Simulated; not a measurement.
# Mn2Rh4Sn2, r2SCAN: a self-consistent calculation at fixed positions

Program: an electronic-structure code (development build), plane waves with its own PAW datasets. The cell is strained, with displaced atoms. It was generated, and needn't be a real material.

## Input

Lengths are in Å, energies in eV and positions fractional. Keys for the starting density, mixing and convergence are left out.

```yaml
crystal:
  lattice:
    - [-3.055104, 6.094053, 2.991405]
    - [3.043562, -0.038392, 3.056646]
    - [3.008133, 3.025022, -0.002963]
  atoms:
    - { symbol: Mn, position: [0.988781, 0.032095, 0.972497] }
    - { symbol: Mn, position: [0.530352, 0.525142, 0.897374] }
    - { symbol: Rh, position: [0.134164, 0.373634, 0.238095] }
    - { symbol: Rh, position: [0.630272, 0.905588, 0.235842] }
    - { symbol: Rh, position: [0.368332, 0.141236, 0.75424] }
    - { symbol: Rh, position: [0.854879, 0.656485, 0.764387] }
    - { symbol: Sn, position: [0.249403, 0.759308, 0.49941] }
    - { symbol: Sn, position: [0.726928, 0.208644, 0.565253] }
kpoints:
  mp_grid: { grid: [3, 5, 5], shift: [0.5, 0.0, 0.0] }
magnetization:
  spin_polarized: false
scf:
  occupations: { method: fermi_dirac }
  lower_state_search: "off"
hamiltonian:
  pseudopotentials: { kind: paw }
  xc: r2scan
basis:
  ecutwfc: 500
```

## Result

- Free energy: -45543.2715 eV per cell, -5692.9089 eV per atom (its zero depends on the PAW datasets)
- Energy extrapolated to zero smearing: -45543.0060 eV per cell
- Valence electrons: 126
- k-points at the start of the run: 38
- Spin: not polarised

Electrons near each atom are the smooth valence density's integral over a sphere (radii in Å: Mn 1.40, Rh 1.40, Sn 1.40). The spheres may overlap, only waves up to 11 Å⁻¹ are summed, and the values aren't ionic charges.

| Atom | Electrons |
|---|---|
| Mn 1 | 14.66 |
| Mn 2 | 15.06 |
| Rh 3 | 16.48 |
| Rh 4 | 16.81 |
| Rh 5 | 16.61 |
| Rh 6 | 16.67 |
| Sn 7 | 12.67 |
| Sn 8 | 12.93 |

Long-wave Fourier components of the smooth valence density, as the integral over the cell of the density times exp(-iG·r), in electrons:

| h k l | d, Å | Re | Im |
|---|---|---|---|
| 1 0 0 | 6.999 | -2.81 | 4.05 |
| 0 1 0 | 3.693 | 5.50 | -1.43 |
| 1 0 1 | 3.665 | -2.28 | -1.86 |
| 0 1 1 | 3.648 | -0.47 | -5.82 |
| 1 -1 0 | 3.550 | 8.47 | 3.78 |
| 2 0 0 | 3.499 | -2.46 | -5.67 |
| 0 0 1 | 3.495 | 6.03 | 12.4 |
| 1 1 1 | 3.491 | 2.17 | 4.40 |
| 2 0 1 | 3.045 | -6.73 | 2.93 |
| 1 1 0 | 3.042 | -7.03 | 2.25 |
| 1 -1 -1 | 3.028 | -7.51 | -8.17 |
| 2 -1 0 | 2.814 | 2.39 | 6.24 |
| 2 1 1 | 2.775 | 0.60 | 1.31 |
| 1 0 -1 | 2.772 | 8.19 | 8.63 |

This state isn't known to be the ground state. Spin polarisation was switched off, and a magnetic state may lie much lower.
